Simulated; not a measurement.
# BeNa15, PBE: a self-consistent calculation at fixed positions

Program: an electronic-structure code (development build), plane waves with its own PAW datasets. The system is an isolated atom, molecule or cluster in a periodic box.

## Input

Lengths are in Å, energies in eV and positions fractional. Keys for the starting density, mixing and convergence are left out.

```yaml
crystal:
  lattice:
    - [16.708409, 0.0, 0.0]
    - [0.0, 17.702032, 0.0]
    - [0.0, 0.0, 16.976984]
  atoms:
    - { symbol: Be, position: [0.466861813, 0.487673145, 0.561154358] }
    - { symbol: Na, position: [0.315080679, 0.503131251, 0.513339002] }
    - { symbol: Na, position: [0.320437706, 0.392457694, 0.618703022] }
    - { symbol: Na, position: [0.398381397, 0.462070901, 0.385697676] }
    - { symbol: Na, position: [0.559272602, 0.449264932, 0.430910068] }
    - { symbol: Na, position: [0.478852477, 0.382116249, 0.671565333] }
    - { symbol: Na, position: [0.608503125, 0.585142925, 0.487281789] }
    - { symbol: Na, position: [0.363681275, 0.633687028, 0.56153818] }
    - { symbol: Na, position: [0.517780685, 0.622976554, 0.608394186] }
    - { symbol: Na, position: [0.529030021, 0.51628101, 0.730887665] }
    - { symbol: Na, position: [0.570619206, 0.345103494, 0.549791895] }
    - { symbol: Na, position: [0.273438105, 0.25808991, 0.561820197] }
    - { symbol: Na, position: [0.726561895, 0.3333753, 0.593927684] }
    - { symbol: Na, position: [0.387244247, 0.568311391, 0.269112335] }
    - { symbol: Na, position: [0.347813082, 0.74191009, 0.45105919] }
    - { symbol: Na, position: [0.597827365, 0.690498151, 0.372209287] }
kpoints:
  mp_grid: { grid: [1, 1, 1], shift: [0.0, 0.0, 0.0] }
magnetization:
  spin_polarized: false
scf:
  occupations: { method: fermi_dirac }
  lower_state_search: "off"
hamiltonian:
  pseudopotentials: { kind: paw }
  xc: pbe
basis:
  ecutwfc: 420
```

## Result

- Free energy: -22376.9042 eV per cell, -1398.5565 eV per atom (its zero depends on the PAW datasets)
- Energy extrapolated to zero smearing: -22376.7333 eV per cell
- Valence electrons: 137
- k-points at the start of the run: 1
- Spin: not polarised

Electrons near each atom are the smooth valence density's integral over a sphere (radii in Å: Be 1.31, Na 1.40). The spheres may overlap, only waves up to 11 Å⁻¹ are summed, and the values aren't ionic charges.

| Atom | Electrons |
|---|---|
| Be 1 | 1.44 |
| Na 2 | 8.35 |
| Na 3 | 8.32 |
| Na 4 | 8.30 |
| Na 5 | 8.30 |
| Na 6 | 8.36 |
| Na 7 | 8.31 |
| Na 8 | 8.32 |
| Na 9 | 8.34 |
| Na 10 | 8.26 |
| Na 11 | 8.32 |
| Na 12 | 8.22 |
| Na 13 | 8.22 |
| Na 14 | 8.21 |
| Na 15 | 8.22 |
| Na 16 | 8.22 |

Long-wave Fourier components of the smooth valence density, as its integral over the cell times exp(-iG·r), in electrons:

| h k l | d, Å | Re | Im |
|---|---|---|---|
| 0 1 0 | 17.702 | -91.8 | -1.22 |
| 0 0 1 | 16.977 | -101 | 15.9 |
| 1 0 0 | 16.708 | -93.3 | -22.4 |
| 0 1 1 | 12.253 | 85.2 | -8.32 |
| 0 1 -1 | 12.253 | 42.4 | 12.8 |
| 1 1 0 | 12.151 | 69.9 | 4.95 |
| 1 -1 0 | 12.151 | 65.5 | 20.3 |
| 1 0 1 | 11.908 | 63.9 | 7.50 |
| 1 0 -1 | 11.908 | 65.9 | 25.8 |
| 1 1 1 | 9.881 | -54.7 | 4.50 |
| 1 1 -1 | 9.881 | -39.4 | -8.46 |
| 1 -1 1 | 9.881 | -28.8 | -3.59 |
| 1 -1 -1 | 9.881 | -56.1 | -22.3 |
| 0 2 0 | 8.851 | 14.2 | 2.66 |

This state isn't known to be the ground state.
